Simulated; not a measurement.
# Y2Cl6, r2SCAN: a self-consistent calculation at fixed positions

Program: an electronic-structure code (development build), plane waves with its own PAW datasets. The cell is a known structure type with other elements put in, at an estimated volume, with no exact symmetry. It was generated, and needn't be a real material.

## Input

Lengths are in Å, energies in eV and positions fractional. Keys for the starting density, mixing and convergence are left out.

```yaml
crystal:
  lattice:
    - [6.55918188, -0.03268086, 0.04181018]
    - [-3.30789293, 5.77968779, 0.04235113]
    - [-3.25290481, 2.00055886, 5.79936107]
  atoms:
    - { symbol: "Y", position: [0.984534, 0.982444, 0.008097] }
    - { symbol: "Y", position: [0.508787, 0.50671, 0.500227] }
    - { symbol: Cl, position: [0.149038, 0.65063, 0.265145] }
    - { symbol: Cl, position: [0.381746, 0.277708, 0.257695] }
    - { symbol: Cl, position: [0.745685, 0.847687, 0.272609] }
    - { symbol: Cl, position: [0.853111, 0.332826, 0.771325] }
    - { symbol: Cl, position: [0.654943, 0.729562, 0.76595] }
    - { symbol: Cl, position: [0.256333, 0.146648, 0.738579] }
kpoints:
  mp_grid: { grid: [4, 4, 3], shift: [0.0, 0.0, 0.5] }
magnetization:
  spin_polarized: false
scf:
  occupations: { method: fermi_dirac }
  lower_state_search: "off"
hamiltonian:
  pseudopotentials: { kind: paw }
  xc: r2scan
basis:
  ecutwfc: 500
```

## Result

- Free energy: -14239.4943 eV per cell, -1779.9368 eV per atom (its zero depends on the PAW datasets)
- Energy extrapolated to zero smearing: -14239.4943 eV per cell
- Valence electrons: 64
- k-points at the start of the run: 26
- Spin: not polarised

Electrons near each atom are the smooth valence density's integral over a sphere (radii in Å: Y 1.40, Cl 1.28). The spheres may overlap, only waves up to 11 Å⁻¹ are summed, and the values aren't ionic charges.

| Atom | Electrons |
|---|---|
| Y 1 | 9.00 |
| Y 2 | 9.23 |
| Cl 3 | 6.37 |
| Cl 4 | 6.33 |
| Cl 5 | 6.42 |
| Cl 6 | 6.37 |
| Cl 7 | 6.37 |
| Cl 8 | 6.34 |

Long-wave Fourier components of the smooth valence density, as its integral over the cell times exp(-iG·r), in electrons:

| h k l | d, Å | Re | Im |
|---|---|---|---|
| 0 0 1 | 5.798 | -0.79 | -0.39 |
| 1 -1 -1 | 5.438 | -1.13 | 0.23 |
| 0 1 0 | 5.434 | -1.26 | 1.02 |
| 1 0 0 | 5.431 | -1.07 | 2.01 |
| 0 1 1 | 4.853 | 21.6 | 0.53 |
| 1 -1 0 | 4.782 | 22.1 | -0.64 |
| 1 0 -1 | 4.706 | 21.0 | 1.00 |
| 1 0 1 | 3.489 | 7.47 | 1.69 |
| 1 -1 -2 | 3.462 | 8.02 | 1.23 |
| 0 1 -1 | 3.435 | 5.77 | -0.46 |
| 1 -2 -1 | 3.329 | -1.31 | -0.35 |
| 1 1 0 | 3.300 | 2.48 | 1.43 |
| 2 -1 -1 | 3.279 | 1.99 | -0.22 |
| 0 1 2 | 3.007 | -0.59 | -0.30 |

This state isn't known to be the ground state.
